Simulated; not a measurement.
# Sr6, PBE: a self-consistent calculation at fixed positions

Program: an electronic-structure code (development build), plane waves with its own PAW datasets. The cell is disordered. It was generated, and needn't be a real material.

## Input

Lengths are in Å, energies in eV and positions fractional. Keys for the starting density, mixing and convergence are left out.

```yaml
crystal:
  lattice:
    - [5.98552, -0.221226, 1.152732]
    - [1.908813, 6.428881, -0.36351]
    - [-0.751906, -0.469787, 6.657222]
  atoms:
    - { symbol: Sr, position: [0.212621, 0.181396, 0.179083] }
    - { symbol: Sr, position: [0.457403, 0.534701, 0.764344] }
    - { symbol: Sr, position: [0.180711, 0.714185, 0.353409] }
    - { symbol: Sr, position: [0.876457, 0.799336, 0.923131] }
    - { symbol: Sr, position: [0.021218, 0.216424, 0.700355] }
    - { symbol: Sr, position: [0.60018, 0.976097, 0.510008] }
kpoints:
  mp_grid: { grid: [3, 3, 3], shift: [0.5, 0.5, 0.5] }
magnetization:
  spin_polarized: false
scf:
  occupations: { method: fermi_dirac }
  lower_state_search: "off"
hamiltonian:
  pseudopotentials: { kind: paw }
  xc: pbe
basis:
  ecutwfc: 420
```

## Result

- Free energy: -21262.1640 eV per cell, -3543.6940 eV per atom (its zero depends on the PAW datasets)
- Energy extrapolated to zero smearing: -21262.0354 eV per cell
- Valence electrons: 60
- k-points at the start of the run: 14
- Spin: not polarised

Electrons near each atom are the smooth valence density's integral over a sphere (radii in Å: Sr 1.40). The spheres may overlap, only waves up to 11 Å⁻¹ are summed, and the values aren't ionic charges.

| Atom | Electrons |
|---|---|
| Sr 1 | 8.05 |
| Sr 2 | 8.06 |
| Sr 3 | 8.10 |
| Sr 4 | 8.07 |
| Sr 5 | 8.12 |
| Sr 6 | 8.10 |

Long-wave Fourier components of the smooth valence density, as its integral over the cell times exp(-iG·r), in electrons:

| h k l | d, Å | Re | Im |
|---|---|---|---|
| 0 0 1 | 6.589 | -4.14 | 6.34 |
| 0 1 0 | 6.427 | 5.85 | 3.27 |
| 1 0 0 | 5.887 | 4.60 | -7.70 |
| 0 1 -1 | 5.070 | -5.53 | 5.69 |
| 1 1 0 | 5.009 | -1.80 | 2.83 |
| 1 0 1 | 4.679 | -4.57 | -0.67 |
| 0 1 1 | 4.242 | -2.19 | -4.58 |
| 1 0 -1 | 4.149 | 15.1 | 2.86 |
| 1 1 -1 | 4.057 | -3.87 | -5.27 |
| 1 1 1 | 3.922 | 0.68 | 5.18 |
| 1 -1 0 | 3.885 | 8.16 | 7.13 |
| 1 -1 1 | 3.658 | 5.16 | 0.82 |
| 0 0 2 | 3.295 | -5.68 | 2.39 |
| 0 2 0 | 3.213 | -6.83 | -5.51 |

This state isn't known to be the ground state.
